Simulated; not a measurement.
# Os4Hf4, r2SCAN: a self-consistent calculation at fixed positions

Program: an electronic-structure code (development build), plane waves with its own PAW datasets. The cell is strained, with displaced atoms. It was generated, and needn't be a real material.

## Input

Lengths are in Å, energies in eV and positions fractional. Keys for the starting density, mixing and convergence are left out.

```yaml
crystal:
  lattice:
    - [6.376342, 0.026583, 0.02482]
    - [0.026583, 6.456186, -0.05725]
    - [0.01241, -0.028625, 3.19086]
  atoms:
    - { symbol: Os, position: [0.247383, 0.229554, 0.443036] }
    - { symbol: Os, position: [0.28431, 0.719345, 0.516811] }
    - { symbol: Os, position: [0.732634, 0.276628, 0.451401] }
    - { symbol: Os, position: [0.739692, 0.710719, 0.510521] }
    - { symbol: Hf, position: [0.992199, 0.959842, 0.889525] }
    - { symbol: Hf, position: [0.996746, 0.494144, 0.111627] }
    - { symbol: Hf, position: [0.491999, 0.02597, 0.007073] }
    - { symbol: Hf, position: [0.520789, 0.494359, 0.960368] }
kpoints:
  mp_grid: { grid: [3, 3, 6], shift: [0.5, 0.5, 0.0] }
magnetization:
  spin_polarized: false
scf:
  occupations: { method: fermi_dirac }
  lower_state_search: "off"
hamiltonian:
  pseudopotentials: { kind: paw }
  xc: r2scan
basis:
  ecutwfc: 500
```

## Result

- Free energy: -108524.5282 eV per cell, -13565.5660 eV per atom (its zero depends on the PAW datasets)
- Energy extrapolated to zero smearing: -108524.4943 eV per cell
- Valence electrons: 168
- k-points at the start of the run: 28
- Spin: not polarised

Electrons near each atom are the smooth valence density's integral over a sphere (radii in Å: Os 1.40, Hf 1.40). The spheres may overlap, only waves up to 11 Å⁻¹ are summed, and the values aren't ionic charges.

| Atom | Electrons |
|---|---|
| Os 1 | 15.13 |
| Os 2 | 15.11 |
| Os 3 | 15.33 |
| Os 4 | 15.35 |
| Hf 5 | 24.15 |
| Hf 6 | 24.56 |
| Hf 7 | 24.39 |
| Hf 8 | 24.84 |

Long-wave Fourier components of the smooth valence density, as its integral over the cell times exp(-iG·r), in electrons:

| h k l | d, Å | Re | Im |
|---|---|---|---|
| 0 1 0 | 6.455 | -7.76 | -0.02 |
| 1 0 0 | 6.376 | -5.05 | 3.70 |
| 1 1 0 | 4.555 | -0.17 | -1.14 |
| 1 -1 0 | 4.517 | 0.96 | -14.2 |
| 0 2 0 | 3.228 | 33.2 | -2.07 |
| 0 0 1 | 3.190 | 25.7 | -1.17 |
| 2 0 0 | 3.188 | 34.0 | 0.03 |
| 1 2 0 | 2.889 | -3.23 | 17.2 |
| 0 1 -1 | 2.881 | 14.3 | -17.5 |
| 1 -2 0 | 2.870 | 6.89 | -11.3 |
| 2 1 0 | 2.868 | -1.42 | 7.94 |
| 1 0 1 | 2.862 | -5.12 | -1.71 |
| 2 -1 0 | 2.849 | 8.39 | 5.66 |
| 1 0 -1 | 2.844 | -3.11 | 5.32 |

This state isn't known to be the ground state.
